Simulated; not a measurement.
# Ni2C2O6, r2SCAN: a self-consistent calculation at fixed positions

Program: an electronic-structure code (development build), plane waves with its own PAW datasets. The cell is a known structure type with other elements put in, at an estimated volume. It was generated, and needn't be a real material.

## Input

Lengths are in Å, energies in eV and positions fractional. Keys for the starting density, mixing and convergence are left out.

```yaml
crystal:
  lattice:
    - [4.712565, 0.0, 0.0]
    - [-2.356283, 4.081208, 0.0]
    - [-2.356283, 1.360403, 5.147411]
  atoms:
    - { symbol: Ni, position: [0.0, 0.0, 0.0] }
    - { symbol: Ni, position: [0.5, 0.5, 0.5] }
    - { symbol: C, position: [0.25, 0.75, 0.75] }
    - { symbol: C, position: [0.75, 0.25, 0.25] }
    - { symbol: O, position: [0.51975, 0.75, 0.75] }
    - { symbol: O, position: [0.25, 0.01975, 0.75] }
    - { symbol: O, position: [0.98025, 0.48025, 0.75] }
    - { symbol: O, position: [0.48025, 0.25, 0.25] }
    - { symbol: O, position: [0.75, 0.98025, 0.25] }
    - { symbol: O, position: [0.01975, 0.51975, 0.25] }
kpoints:
  mp_grid: { grid: [5, 5, 4], shift: [0.5, 0.5, 0.0] }
magnetization:
  spin_polarized: false
scf:
  occupations: { method: methfessel_paxton, width: 0.2769 }
  lower_state_search: "off"
hamiltonian:
  pseudopotentials: { kind: paw }
  xc: r2scan
basis:
  ecutwfc: 500
```

## Result

- Free energy: -15600.0506 eV per cell, -1560.0051 eV per atom (its zero depends on the PAW datasets)
- Energy extrapolated to zero smearing: -15600.0376 eV per cell
- Valence electrons: 80
- k-points at the start of the run: 33
- Spin: not polarised

Electrons near each atom are the smooth valence density's integral over a sphere (radii in Å: Ni 1.38, C 1.06, O 0.95). The spheres may overlap, only waves up to 11 Å⁻¹ are summed, and the values aren't ionic charges.

| Atom | Electrons |
|---|---|
| Ni 1 | 17.24 |
| Ni 2 | 17.24 |
| C 3 | 6.13 |
| C 4 | 6.13 |
| O 5 | 5.97 |
| O 6 | 5.97 |
| O 7 | 5.97 |
| O 8 | 5.97 |
| O 9 | 5.97 |
| O 10 | 5.97 |

Long-wave Fourier components of the smooth valence density, as its integral over the cell times exp(-iG·r), in electrons:

| h k l | d, Å | Re | Im |
|---|---|---|---|
| 1 0 -1 | 3.608 | 16.9 | 0.00 |
| 1 -1 0 | 3.608 | 16.9 | 0.00 |
| 0 1 1 | 3.608 | 16.9 | 0.00 |
| 1 -1 -2 | 2.805 | 36.1 | 0.00 |
| 0 1 -1 | 2.805 | 36.1 | 0.00 |
| 1 0 1 | 2.805 | 36.1 | 0.00 |
| 0 0 2 | 2.574 | -2.26 | 0.00 |
| 2 -1 -1 | 2.356 | 17.6 | 0.00 |
| 1 1 0 | 2.356 | 17.6 | 0.00 |
| 1 -2 -1 | 2.356 | 17.6 | 0.00 |
| 2 -1 0 | 2.143 | -14.8 | 0.00 |
| 2 -1 -2 | 2.143 | 14.8 | 0.00 |
| 1 1 1 | 2.143 | 14.8 | 0.00 |
| 1 1 -1 | 2.143 | -14.8 | 0.00 |

This state isn't known to be the ground state.
